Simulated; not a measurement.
# O6F2Be4B2, a composed functional: a self-consistent calculation at fixed positions

Program: an electronic-structure code (development build), plane waves with its own PAW datasets. The cell matches entry 1511453 of the Crystallography Open Database, at 0.993 times its volume per atom.

## Input

Lengths are in Å, energies in eV and positions fractional. Keys for the starting density, mixing and convergence are left out.

```yaml
crystal:
  lattice:
    - [3.834424, 2.214259, 0.0]
    - [3.834424, -2.214259, 0.0]
    - [2.548916, 0.0, -8.295703]
  atoms:
    - { symbol: O, position: [0.0608, 0.9392, 0.25] }
    - { symbol: O, position: [0.9392, 0.0608, 0.75] }
    - { symbol: F, position: [0.5, 0.0, 0.0] }
    - { symbol: F, position: [0.0, 0.5, 0.5] }
    - { symbol: Be, position: [0.4378, 0.9356, 0.1814] }
    - { symbol: Be, position: [0.0644, 0.5622, 0.3186] }
    - { symbol: Be, position: [0.5622, 0.0644, 0.8186] }
    - { symbol: Be, position: [0.9356, 0.4378, 0.6814] }
    - { symbol: B, position: [0.7503, 0.2497, 0.25] }
    - { symbol: B, position: [0.2497, 0.7503, 0.75] }
    - { symbol: O, position: [0.5602, 0.7486, 0.7522] }
    - { symbol: O, position: [0.2514, 0.4398, 0.7478] }
    - { symbol: O, position: [0.4398, 0.2514, 0.2478] }
    - { symbol: O, position: [0.7486, 0.5602, 0.2522] }
kpoints:
  mp_grid: { grid: [5, 5, 2], shift: [0.0, 0.0, 0.0] }
magnetization:
  spin_polarized: false
scf:
  occupations: { method: cold, width: 0.0275 }
  lower_state_search: "off"
hamiltonian:
  pseudopotentials: { kind: paw }
  xc: { exchange: { slater: 0.45, rpbe: 0.55 }, correlation: pbe }
basis:
  ecutwfc: 420
```

## Result

- Free energy: -5634.9104 eV per cell, -402.4936 eV per atom (its zero depends on the PAW datasets)
- Energy extrapolated to zero smearing: -5634.9104 eV per cell
- Valence electrons: 64
- k-points at the start of the run: 18
- Spin: not polarised

Electrons near each atom are the smooth valence density's integral over a sphere (radii in Å: O 0.95, F 0.96, Be 1.31, B 1.15). The spheres may overlap, only waves up to 11 Å⁻¹ are summed, and the values aren't ionic charges.

| Atom | Electrons |
|---|---|
| O 1 | 5.99 |
| O 2 | 5.99 |
| F 3 | 6.85 |
| F 4 | 6.85 |
| Be 5 | 5.08 |
| Be 6 | 5.08 |
| Be 7 | 5.08 |
| Be 8 | 5.08 |
| B 9 | 5.34 |
| B 10 | 5.34 |
| O 11 | 5.98 |
| O 12 | 5.98 |
| O 13 | 5.98 |
| O 14 | 5.98 |

Long-wave Fourier components of the smooth valence density, as the integral over the cell of the density times exp(-iG·r), in electrons:

| h k l | d, Å | Re | Im |
|---|---|---|---|
| 0 0 2 | 4.148 | -24.9 | 0.00 |
| 0 1 0 | 3.791 | -0.11 | 0.00 |
| 1 0 0 | 3.791 | -0.11 | 0.00 |
| 1 1 0 | 3.665 | -8.26 | 0.00 |
| 0 1 1 | 3.664 | 8.71 | 0.00 |
| 1 0 1 | 3.664 | -8.71 | 0.00 |
| 0 1 -1 | 3.265 | 16.6 | 0.00 |
| 1 0 -1 | 3.265 | -16.6 | 0.00 |
| 1 1 2 | 3.263 | -16.3 | 0.00 |
| 0 1 2 | 3.037 | -0.25 | 0.00 |
| 1 0 2 | 3.037 | -0.25 | 0.00 |
| 0 1 -2 | 2.608 | 0.38 | 0.00 |
| 1 0 -2 | 2.608 | 0.38 | 0.00 |
| 1 1 -2 | 2.417 | -12.7 | 0.00 |

This state isn't known to be the ground state.
